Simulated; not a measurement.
# Au5Pt, r2SCAN with spin-orbit coupling: a self-consistent calculation at fixed positions

Program: an electronic-structure code (development build), plane waves with its own PAW datasets. The cell is a known structure type with other elements put in, at an estimated volume. It was generated, and needn't be a real material.

## Input

Lengths are in Å, energies in eV and positions fractional. Keys for the starting density, mixing and convergence are left out.

```yaml
crystal:
  lattice:
    - [5.397811, 0.0, 0.0]
    - [-2.698906, 4.674647, 0.0]
    - [0.0, 0.0, 4.391915]
  atoms:
    - { symbol: Au, position: [0.3333, 0.6667, 0.0] }
    - { symbol: Au, position: [0.6666, 0.3333, 0.0] }
    - { symbol: Au, position: [0.5, 0.0, 0.5] }
    - { symbol: Au, position: [0.5, 0.5, 0.5] }
    - { symbol: Au, position: [0.0, 0.5, 0.5] }
    - { symbol: Pt, position: [0.0, 0.0, 0.0] }
kpoints:
  mp_grid: { grid: [4, 4, 4], shift: [0.0, 0.0, 0.0] }
magnetization:
  noncollinear: true
  spin_orbit: true
scf:
  occupations: { method: fermi_dirac }
hamiltonian:
  pseudopotentials: { kind: paw_fr }
  xc: r2scan
basis:
  ecutwfc: 500
```

## Result

- Free energy: -78202.1864 eV per cell, -13033.6977 eV per atom (its zero depends on the PAW datasets)
- Energy extrapolated to zero smearing: -78202.1395 eV per cell
- Valence electrons: 113
- k-points at the start of the run: 21
- Spin: spinor wavefunctions, with every site's spin moment under 0.01 μB

Electrons near each atom are the smooth valence density's integral over a sphere (radii in Å: Au 1.40, Pt 1.40). The spheres may overlap, only waves up to 11 Å⁻¹ are summed, and the values aren't ionic charges.

| Atom | Electrons |
|---|---|
| Au 1 | 17.99 |
| Au 2 | 17.99 |
| Au 3 | 18.07 |
| Au 4 | 18.06 |
| Au 5 | 18.06 |
| Pt 6 | 16.58 |

Long-wave Fourier components of the smooth valence density, as its integral over the cell times exp(-iG·r), in electrons:

| h k l | d, Å | Re | Im |
|---|---|---|---|
| 0 1 0 | 4.675 | -16.2 | 0.00 |
| 1 0 0 | 4.675 | -16.2 | 0.00 |
| 1 -1 0 | 4.675 | -16.2 | 0.00 |
| 0 0 1 | 4.392 | -0.93 | 0.00 |
| 0 1 1 | 3.201 | 11.5 | 0.00 |
| 0 1 -1 | 3.201 | 11.5 | 0.00 |
| 1 0 1 | 3.201 | 11.5 | 0.00 |
| 1 0 -1 | 3.201 | 11.5 | 0.00 |
| 1 -1 1 | 3.201 | 11.5 | 0.00 |
| 1 -1 -1 | 3.201 | 11.5 | 0.00 |
| 1 -2 0 | 2.699 | 20.3 | 0.01 |
| 1 1 0 | 2.699 | 20.3 | 0.01 |
| 2 -1 0 | 2.699 | 20.3 | 0.01 |
| 0 2 0 | 2.337 | 26.0 | 0.00 |

This state isn't known to be the ground state.
